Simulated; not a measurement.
# SnAs2Ir6K2, a composed functional: a self-consistent calculation at fixed positions

Program: an electronic-structure code (development build), plane waves with its own PAW datasets. The cell is a known structure type with other elements put in, then strained and with its atoms displaced. It was generated, and needn't be a real material.

## Input

Lengths are in Å, energies in eV and positions fractional. Keys for the starting density, mixing and convergence are left out.

```yaml
crystal:
  lattice:
    - [3.185623, 5.519374, -0.006027]
    - [-3.151078, 5.499429, -0.02419]
    - [0.019479, -0.018711, 6.780119]
  atoms:
    - { symbol: Sn, position: [0.983834, 0.987722, 0.997574] }
    - { symbol: As, position: [0.378839, 0.280841, 0.050928] }
    - { symbol: As, position: [0.694455, 0.65039, 0.930185] }
    - { symbol: Ir, position: [0.117224, 0.214699, 0.229266] }
    - { symbol: Ir, position: [0.675463, 0.137298, 0.212032] }
    - { symbol: Ir, position: [0.250392, 0.648564, 0.244037] }
    - { symbol: Ir, position: [0.864736, 0.804169, 0.768515] }
    - { symbol: Ir, position: [0.348451, 0.885607, 0.761928] }
    - { symbol: Ir, position: [0.797438, 0.30119, 0.762649] }
    - { symbol: K, position: [0.328284, 0.356066, 0.570957] }
    - { symbol: K, position: [0.657366, 0.64649, 0.357135] }
kpoints:
  mp_grid: { grid: [3, 4, 3], shift: [0.5, 0.5, 0.0] }
magnetization:
  spin_polarized: false
scf:
  occupations: { method: methfessel_paxton, width: 0.2653 }
  lower_state_search: "off"
hamiltonian:
  pseudopotentials: { kind: paw }
  xc: { exchange: rpw86, correlation: pbe }
basis:
  ecutwfc: 420
```

## Result

- Free energy: -91019.5378 eV per cell, -8274.5034 eV per atom (its zero depends on the PAW datasets)
- Energy extrapolated to zero smearing: -91019.5419 eV per cell
- Valence electrons: 164
- k-points at the start of the run: 18
- Spin: not polarised

Electrons near each atom are the smooth valence density's integral over a sphere (radii in Å: Sn 1.40, As 1.40, Ir 1.40, K 1.40). The spheres may overlap, only waves up to 11 Å⁻¹ are summed, and the values aren't ionic charges.

| Atom | Electrons |
|---|---|
| Sn 1 | 13.44 |
| As 2 | 15.33 |
| As 3 | 15.10 |
| Ir 4 | 15.94 |
| Ir 5 | 16.63 |
| Ir 6 | 15.87 |
| Ir 7 | 16.30 |
| Ir 8 | 15.86 |
| Ir 9 | 16.03 |
| K 10 | 8.02 |
| K 11 | 8.04 |

Long-wave Fourier components of the smooth valence density, as its integral over the cell times exp(-iG·r), in electrons:

| h k l | d, Å | Re | Im |
|---|---|---|---|
| 0 0 1 | 6.780 | 36.0 | -0.68 |
| 1 1 0 | 5.509 | 7.84 | 1.25 |
| 1 0 0 | 5.508 | -0.36 | 5.68 |
| 0 1 0 | 5.478 | 7.44 | -5.26 |
| 1 1 -1 | 4.287 | -14.6 | 5.84 |
| 1 0 1 | 4.280 | -18.5 | 11.3 |
| 0 1 -1 | 4.277 | 32.5 | -8.52 |
| 1 0 -1 | 4.270 | 26.4 | 4.06 |
| 1 1 1 | 4.264 | 19.8 | -1.19 |
| 0 1 1 | 4.245 | -10.7 | 3.14 |
| 0 0 2 | 3.390 | -37.5 | 0.42 |
| 2 1 0 | 3.186 | 13.4 | -0.57 |
| 1 2 0 | 3.169 | 17.0 | 0.81 |
| 1 -1 0 | 3.168 | 16.3 | 0.19 |

This state isn't known to be the ground state.
